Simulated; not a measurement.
# DyZn2In, PBEsol with spin-orbit coupling: a self-consistent calculation at fixed positions

Program: an electronic-structure code (development build), plane waves with its own PAW datasets. The cell is a known structure type with other elements put in, then strained and with its atoms displaced. It was generated, and needn't be a real material.

## Input

Lengths are in Å, energies in eV and positions fractional. Keys for the starting density, mixing and convergence are left out.

```yaml
crystal:
  lattice:
    - [-0.01762, 3.357638, 3.343594]
    - [3.231385, 0.042073, 3.283901]
    - [3.288666, 3.355226, -0.015209]
  atoms:
    - { symbol: Dy, position: [0.018194, 0.97887, 0.027852], spin: 5, spin_axis: [0.69998, 0.71415, -0.00324] }
    - { symbol: Zn, position: [0.198362, 0.319069, 0.24878] }
    - { symbol: Zn, position: [0.765326, 0.680505, 0.776292] }
    - { symbol: In, position: [0.50925, 0.482331, 0.510388] }
kpoints:
  mp_grid: { grid: [5, 5, 5], shift: [0.0, 0.5, 0.0] }
magnetization:
  noncollinear: true
  spin_orbit: true
scf:
  occupations: { method: fermi_dirac, width: 0.0407 }
hamiltonian:
  pseudopotentials: { kind: paw_fr }
  xc: pbesol
basis:
  ecutwfc: 420
```

## Result

- Free energy: -22598.1283 eV per cell, -5649.5321 eV per atom (its zero depends on the PAW datasets)
- Energy extrapolated to zero smearing: -22598.1041 eV per cell
- Valence electrons: 57
- k-points at the start of the run: 125
- Spin: spinor wavefunctions
- Total spin moment of the cell: about (2.7, -2.1, 2.7) μB

Electrons near each atom are the smooth valence density's integral over a sphere (radii in Å: Dy 1.40, Zn 1.40, In 1.40). The spheres may overlap, only waves up to 11 Å⁻¹ are summed, and the values aren't ionic charges. The spin moments are the program's own, under a smooth weight round each atom that overlaps its neighbours', so an atom can show some of a neighbour's spin and they needn't add up to the total.

| Atom | Electrons | Spin moment (x, y, z), μB |
|---|---|---|
| Dy 1 | 18.07 | 2.70, -2.06, 2.65 |
| Zn 2 | 11.51 | -0.01, 0.00, -0.01 |
| Zn 3 | 11.46 | -0.01, 0.01, -0.01 |
| In 4 | 11.62 | -0.01, 0.01, -0.01 |

Long-wave Fourier components of the smooth valence density, as its integral over the cell times exp(-iG·r), in electrons:

| h k l | d, Å | Re | Im |
|---|---|---|---|
| 1 0 0 | 3.850 | 9.44 | -0.71 |
| 0 0 1 | 3.847 | 7.00 | -2.10 |
| 1 1 1 | 3.822 | 7.99 | -2.09 |
| 0 1 0 | 3.759 | -2.50 | 0.93 |
| 1 0 1 | 3.335 | 4.10 | -5.51 |
| 1 1 0 | 3.321 | 4.46 | -1.32 |
| 0 1 1 | 3.268 | 4.89 | 1.09 |
| 2 1 1 | 2.369 | 30.1 | -1.01 |
| 1 0 -1 | 2.356 | 30.1 | 3.41 |
| 1 1 2 | 2.349 | 29.8 | -4.38 |
| 0 1 -1 | 2.337 | 27.7 | 5.07 |
| 1 -1 0 | 2.320 | 26.7 | -2.14 |
| 1 2 1 | 2.303 | 27.5 | 0.78 |
| 2 1 0 | 2.018 | 4.13 | -0.77 |

This state isn't known to be the ground state. An open f shell has many self-consistent states, and a run often ends in a higher one.
